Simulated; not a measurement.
# Ba2Y2Ag2Te6, a composed functional: a self-consistent calculation at fixed positions

Program: an electronic-structure code (development build), plane waves with its own PAW datasets. The cell is a slab in vacuum. It was generated, and needn't be a real material.

## Input

Lengths are in Å, energies in eV and positions fractional. Keys for the starting density, mixing and convergence are left out.

```yaml
crystal:
  lattice:
    - [7.830336, 0.0, 0.0]
    - [-0.029647, 11.502952, 0.0]
    - [0.0, 0.0, 20.694153]
  atoms:
    - { symbol: Ba, position: [0.576642, 0.744816, 0.49196491] }
    - { symbol: Ba, position: [0.676015, 0.247701, 0.58925596] }
    - { symbol: "Y", position: [0.105177, 0.009838, 0.55156776] }
    - { symbol: "Y", position: [0.119666, 0.505952, 0.54480018] }
    - { symbol: Ag, position: [0.066182, 0.763898, 0.42849345] }
    - { symbol: Ag, position: [0.969866, 0.248766, 0.44470572] }
    - { symbol: Te, position: [0.297939, 0.951437, 0.41074404] }
    - { symbol: Te, position: [0.762478, 0.454103, 0.46723189] }
    - { symbol: Te, position: [0.779642, 0.057237, 0.46537154] }
    - { symbol: Te, position: [0.266174, 0.549501, 0.4116065] }
    - { symbol: Te, position: [0.972081, 0.743199, 0.56884771] }
    - { symbol: Te, position: [0.251083, 0.262835, 0.52953513] }
kpoints:
  mp_grid: { grid: [3, 2, 1], shift: [0.0, 0.5, 0.0] }
magnetization:
  spin_polarized: false
scf:
  occupations: { method: fermi_dirac, width: 0.0217 }
  lower_state_search: "off"
hamiltonian:
  pseudopotentials: { kind: paw }
  xc: { exchange: r2scan, correlation: pbe }
efield:
  axis: 3
  dipole_correction: true
  amplitude: 0.036
basis:
  ecutwfc: 500
```

## Result

- Free energy: -76827.6127 eV per cell, -6402.3011 eV per atom (its zero depends on the PAW datasets)
- Energy extrapolated to zero smearing: -76827.6127 eV per cell
- Valence electrons: 176
- k-points at the start of the run: 3
- Spin: not polarised

Electrons near each atom are the smooth valence density's integral over a sphere (radii in Å: Ba 1.40, Y 1.40, Ag 1.40, Te 1.40). The spheres may overlap, only waves up to 11 Å⁻¹ are summed, and the values aren't ionic charges.

| Atom | Electrons |
|---|---|
| Ba 1 | 7.29 |
| Ba 2 | 7.31 |
| Y 3 | 8.64 |
| Y 4 | 8.73 |
| Ag 5 | 17.90 |
| Ag 6 | 17.96 |
| Te 7 | 14.02 |
| Te 8 | 14.07 |
| Te 9 | 14.10 |
| Te 10 | 14.06 |
| Te 11 | 14.16 |
| Te 12 | 14.15 |

Long-wave Fourier components of the smooth valence density, as its integral over the cell times exp(-iG·r), in electrons:

| h k l | d, Å | Re | Im |
|---|---|---|---|
| 0 0 1 | 20.694 | -161 | -17.8 |
| 0 1 0 | 11.503 | -0.71 | -0.59 |
| 0 0 2 | 10.347 | 120 | 30.6 |
| 0 1 1 | 10.054 | 6.91 | 1.48 |
| 0 1 -1 | 10.054 | -4.93 | 3.37 |
| 1 0 0 | 7.830 | 49.8 | -16.9 |
| 0 1 2 | 7.693 | -10.6 | -5.52 |
| 0 1 -2 | 7.693 | 7.17 | -8.93 |
| 1 0 1 | 7.324 | -55.4 | 11.3 |
| 1 0 -1 | 7.324 | -36.6 | 14.8 |
| 0 0 3 | 6.898 | -67.4 | -35.4 |
| 1 -1 0 | 6.481 | -13.6 | -5.71 |
| 1 1 0 | 6.465 | 14.3 | 7.74 |
| 1 0 2 | 6.244 | 48.1 | 0.46 |

This state isn't known to be the ground state.
